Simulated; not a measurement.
# UN, r2SCANh: a self-consistent calculation at fixed positions

Program: an electronic-structure code (development build), plane waves with its own PAW datasets. The cell matches entry 9008757 of the Crystallography Open Database, at 1.006 times its volume per atom.

## Input

Lengths are in Å, energies in eV and positions fractional. Keys for the starting density, mixing and convergence are left out.

```yaml
crystal:
  lattice:
    - [0.0, 2.447305, 2.447305]
    - [2.447305, 0.0, 2.447305]
    - [2.447305, 2.447305, 0.0]
  atoms:
    - { symbol: U, position: [0.5, 0.5, 0.5], spin: 2.0 }
    - { symbol: "N", position: [0.0, 0.0, 0.0] }
kpoints:
  mp_grid: { grid: [6, 6, 6], shift: [0, 0, 0] }
magnetization:
  spin_polarized: true
scf:
  occupations: { method: fermi_dirac }
hamiltonian:
  pseudopotentials: { kind: paw }
  xc: r2scanh
basis:
  ecutwfc: 500
```

## Result

- Free energy: -14484.4961 eV per cell, -7242.2481 eV per atom (its zero depends on the PAW datasets)
- Energy extrapolated to zero smearing: -14484.4851 eV per cell
- Valence electrons: 19
- k-points at the start of the run: 16
- Spin: collinear
- Total spin moment of the cell: about 1.9 μB

Electrons near each atom are the smooth valence density's integral over a sphere (radii in Å: U 1.40, N 1.02). The spheres may overlap, only waves up to 11 Å⁻¹ are summed, and the values aren't ionic charges. The spin moments are the program's own, from other spheres that don't overlap.

| Atom | Electrons | Spin moment, μB |
|---|---|---|
| U 1 | 11.05 | 1.60 |
| N 2 | 4.99 | -0.10 |

Long-wave Fourier components of the smooth valence density, as the integral over the cell of the density times exp(-iG·r), in electrons:

| h k l | d, Å | Re | Im |
|---|---|---|---|
| 0 0 1 | 2.826 | -1.61 | 0.00 |
| 0 1 0 | 2.826 | -1.61 | 0.00 |
| 1 0 0 | 2.826 | -1.61 | 0.00 |
| 1 1 1 | 2.826 | -1.61 | 0.00 |
| 0 1 1 | 2.447 | 6.48 | 0.00 |
| 1 0 1 | 2.447 | 6.42 | 0.00 |
| 1 1 0 | 2.447 | 6.48 | 0.00 |
| 1 2 1 | 1.730 | 2.59 | 0.00 |
| 2 1 1 | 1.730 | 2.46 | 0.00 |
| 0 1 -1 | 1.730 | 2.46 | 0.00 |
| 1 0 -1 | 1.730 | 2.59 | 0.00 |
| 1 1 2 | 1.730 | 2.46 | 0.00 |
| 1 -1 0 | 1.730 | 2.46 | 0.00 |
| 1 2 2 | 1.476 | 0.74 | 0.00 |

This state isn't known to be the ground state. An open f shell has many self-consistent states, and a run often ends in a higher one.
